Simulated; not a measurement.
# F6AgSn, PBE: a self-consistent calculation at fixed positions

Program: an electronic-structure code (development build), plane waves with its own PAW datasets. The cell is a known structure type with other elements put in, at an estimated volume. It was generated, and needn't be a real material.

## Input

Lengths are in Å, energies in eV and positions fractional. Keys for the starting density, mixing and convergence are left out.

```yaml
crystal:
  lattice:
    - [2.586631, 4.480177, 0.0]
    - [-2.586631, 4.480177, 0.0]
    - [-2.586631, 1.493389, 4.645519]
  atoms:
    - { symbol: F, position: [0.421, 0.56, 0.249] }
    - { symbol: F, position: [0.019, 0.172, 0.249] }
    - { symbol: F, position: [0.809, 0.77, 0.249] }
    - { symbol: F, position: [0.579, 0.44, 0.751] }
    - { symbol: F, position: [0.981, 0.828, 0.751] }
    - { symbol: F, position: [0.191, 0.23, 0.751] }
    - { symbol: Ag, position: [0.5, 0.0, 0.5] }
    - { symbol: Sn, position: [0.0, 0.0, 0.0] }
kpoints:
  mp_grid: { grid: [4, 5, 4], shift: [0.5, 0.5, 0.0] }
magnetization:
  spin_polarized: false
scf:
  occupations: { method: fermi_dirac, width: 0.0118 }
  lower_state_search: "off"
hamiltonian:
  pseudopotentials: { kind: paw }
  xc: pbe
basis:
  ecutwfc: 420
```

## Result

- Free energy: -18462.7803 eV per cell, -2307.8475 eV per atom (its zero depends on the PAW datasets)
- Energy extrapolated to zero smearing: -18462.7732 eV per cell
- Valence electrons: 75
- k-points at the start of the run: 40
- Spin: not polarised

Electrons near each atom are the smooth valence density's integral over a sphere (radii in Å: F 0.96, Ag 1.40, Sn 1.40). The spheres may overlap, only waves up to 11 Å⁻¹ are summed, and the values aren't ionic charges.

| Atom | Electrons |
|---|---|
| F 1 | 6.69 |
| F 2 | 6.69 |
| F 3 | 6.69 |
| F 4 | 6.69 |
| F 5 | 6.69 |
| F 6 | 6.69 |
| Ag 7 | 17.60 |
| Sn 8 | 12.90 |

Long-wave Fourier components of the smooth valence density, as its integral over the cell times exp(-iG·r), in electrons:

| h k l | d, Å | Re | Im |
|---|---|---|---|
| 0 0 1 | 4.646 | -4.85 | 0.00 |
| 0 1 1 | 4.265 | 0.91 | 0.00 |
| 1 0 0 | 4.265 | 0.91 | 0.00 |
| 1 1 0 | 4.265 | 0.91 | 0.00 |
| 0 1 0 | 3.768 | 19.6 | 0.00 |
| 1 0 -1 | 3.768 | 19.6 | 0.00 |
| 1 1 1 | 3.768 | 19.6 | 0.00 |
| 0 1 2 | 2.750 | 22.7 | 0.00 |
| 1 0 1 | 2.750 | 22.7 | 0.00 |
| 1 1 -1 | 2.750 | 22.7 | 0.00 |
| 1 2 1 | 2.587 | 5.03 | 0.00 |
| 1 -1 -1 | 2.587 | 5.03 | 0.00 |
| 2 1 0 | 2.587 | 5.03 | 0.00 |
| 0 1 -1 | 2.367 | -8.33 | 0.00 |

This state isn't known to be the ground state.
